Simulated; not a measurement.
# Cl8Nb2, r2SCAN: a self-consistent calculation at fixed positions

Program: an electronic-structure code (development build), plane waves with its own PAW datasets. The cell is a known structure type with other elements put in, then strained and with its atoms displaced. It was generated, and needn't be a real material. It carries a charge of +1 e.

## Input

Lengths are in Å, energies in eV and positions fractional. Keys for the starting density, mixing and convergence are left out.

```yaml
crystal:
  lattice:
    - [0.01871, 6.931082, 0.007978]
    - [6.028483, -3.449112, -0.053712]
    - [-0.496912, 3.456845, -6.2308]
  atoms:
    - { symbol: Cl, position: [0.187215, 0.222049, 0.850086] }
    - { symbol: Cl, position: [0.807688, 0.797927, 0.161891] }
    - { symbol: Cl, position: [0.279639, 0.759813, 0.166693] }
    - { symbol: Cl, position: [0.716102, 0.244773, 0.814794] }
    - { symbol: Cl, position: [0.296462, 0.746791, 0.686688] }
    - { symbol: Cl, position: [0.233719, 0.254798, 0.314628] }
    - { symbol: Cl, position: [0.723851, 0.246826, 0.297673] }
    - { symbol: Cl, position: [0.751342, 0.741052, 0.706382] }
    - { symbol: Nb, position: [0.283018, 0.998175, 0.995344] }
    - { symbol: Nb, position: [0.70494, 0.004703, 0.029111] }
kpoints:
  mp_grid: { grid: [3, 3, 3], shift: [0.5, 0.5, 0.0] }
magnetization:
  spin_polarized: false
scf:
  occupations: { method: gaussian, width: 0.1363 }
  lower_state_search: "off"
hamiltonian:
  pseudopotentials: { kind: paw }
  xc: r2scan
total_charge: 1
basis:
  ecutwfc: 500
```

## Result

- Free energy: -17813.4371 eV per cell, -1781.3437 eV per atom (its zero depends on the PAW datasets)
- Energy extrapolated to zero smearing: -17813.4032 eV per cell
- Valence electrons: 81
- k-points at the start of the run: 14
- Spin: not polarised

Electrons near each atom are the smooth valence density's integral over a sphere (radii in Å: Cl 1.28, Nb 1.40). The spheres may overlap, only waves up to 11 Å⁻¹ are summed, and the values aren't ionic charges.

| Atom | Electrons |
|---|---|
| Cl 1 | 6.17 |
| Cl 2 | 6.21 |
| Cl 3 | 6.29 |
| Cl 4 | 6.18 |
| Cl 5 | 6.15 |
| Cl 6 | 6.14 |
| Cl 7 | 6.27 |
| Cl 8 | 6.13 |
| Nb 9 | 11.09 |
| Nb 10 | 11.25 |

Long-wave Fourier components of the smooth valence density, as the integral over the cell of the density times exp(-iG·r), in electrons:

| h k l | d, Å | Re | Im |
|---|---|---|---|
| 0 0 1 | 6.239 | 24.9 | -1.34 |
| 0 1 0 | 6.022 | 23.9 | -0.35 |
| 1 0 0 | 5.506 | -4.91 | 0.02 |
| 1 -1 1 | 5.476 | -3.12 | 0.01 |
| 1 0 1 | 5.343 | -2.28 | -0.81 |
| 1 -1 0 | 5.332 | -4.68 | 1.63 |
| 0 1 -1 | 4.499 | 21.9 | 2.49 |
| 0 1 1 | 4.184 | 16.6 | -2.26 |
| 1 0 -1 | 3.485 | -2.79 | 0.55 |
| 1 -1 2 | 3.473 | 1.22 | 1.72 |
| 2 -1 1 | 3.466 | -13.7 | 1.88 |
| 1 1 0 | 3.411 | -2.42 | -0.62 |
| 1 -2 1 | 3.394 | -1.50 | 0.28 |
| 1 -1 -1 | 3.364 | -3.81 | -0.76 |

This state isn't known to be the ground state.
